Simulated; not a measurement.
# TeClS3Cu2F, r2SCAN: a self-consistent calculation at fixed positions

Program: an electronic-structure code (development build), plane waves with its own PAW datasets. The cell is a crystal's, with a point defect. It was generated, and needn't be a real material.

## Input

Lengths are in Å, energies in eV and positions fractional. Keys for the starting density, mixing and convergence are left out.

```yaml
crystal:
  lattice:
    - [3.560756, 2.090027, 3.341829]
    - [-3.510422, 2.016077, 3.333719]
    - [-0.038875, -4.405551, 3.521306]
  atoms:
    - { symbol: Te, position: [0.274041, 0.255197, 0.24837] }
    - { symbol: Cl, position: [0.612308, 0.581434, 0.558702] }
    - { symbol: S, position: [0.993733, 0.460911, 0.960114] }
    - { symbol: S, position: [0.979725, 0.953418, 0.482331] }
    - { symbol: S, position: [0.461996, 0.950167, 0.929429] }
    - { symbol: Cu, position: [0.777986, 0.189633, 0.768135] }
    - { symbol: F, position: [0.737907, 0.762037, 0.186277] }
    - { symbol: Cu, position: [0.21316, 0.793758, 0.773875] }
kpoints:
  mp_grid: { grid: [4, 4, 3], shift: [0.5, 0.5, 0.5] }
magnetization:
  spin_polarized: false
scf:
  occupations: { method: fermi_dirac }
  lower_state_search: "off"
hamiltonian:
  pseudopotentials: { kind: paw }
  xc: r2scan
basis:
  ecutwfc: 500
```

## Result

- Free energy: -24865.7040 eV per cell, -3108.2130 eV per atom (its zero depends on the PAW datasets)
- Energy extrapolated to zero smearing: -24865.6432 eV per cell
- Valence electrons: 86
- k-points at the start of the run: 24
- Spin: not polarised

Electrons near each atom are the smooth valence density's integral over a sphere (radii in Å: Te 1.40, Cl 1.28, S 1.32, Cu 1.40, F 0.96). The spheres may overlap, only waves up to 11 Å⁻¹ are summed, and the values aren't ionic charges.

| Atom | Electrons |
|---|---|
| Te 1 | 13.96 |
| Cl 2 | 6.23 |
| S 3 | 5.33 |
| S 4 | 5.32 |
| S 5 | 5.53 |
| Cu 6 | 18.67 |
| F 7 | 6.62 |
| Cu 8 | 19.13 |

Long-wave Fourier components of the smooth valence density, as its integral over the cell times exp(-iG·r), in electrons:

| h k l | d, Å | Re | Im |
|---|---|---|---|
| 0 0 1 | 5.597 | 5.99 | 19.9 |
| 1 0 0 | 5.270 | 4.93 | -2.73 |
| 0 1 0 | 5.194 | 10.4 | -1.49 |
| 0 1 1 | 3.998 | -5.52 | 8.74 |
| 1 0 1 | 3.981 | -5.65 | 3.96 |
| 1 1 0 | 3.889 | 13.1 | -1.25 |
| 1 0 -1 | 3.708 | 6.89 | -8.23 |
| 0 1 -1 | 3.641 | 8.01 | -8.80 |
| 1 -1 0 | 3.535 | -9.44 | -0.16 |
| 1 1 1 | 3.395 | -5.90 | 44.0 |
| 1 1 -1 | 3.024 | -7.95 | -41.0 |
| 1 -1 -1 | 3.011 | -10.6 | 41.7 |
| 1 -1 1 | 2.967 | -12.4 | -37.7 |
| 0 0 2 | 2.798 | -31.7 | 4.57 |

This state isn't known to be the ground state.
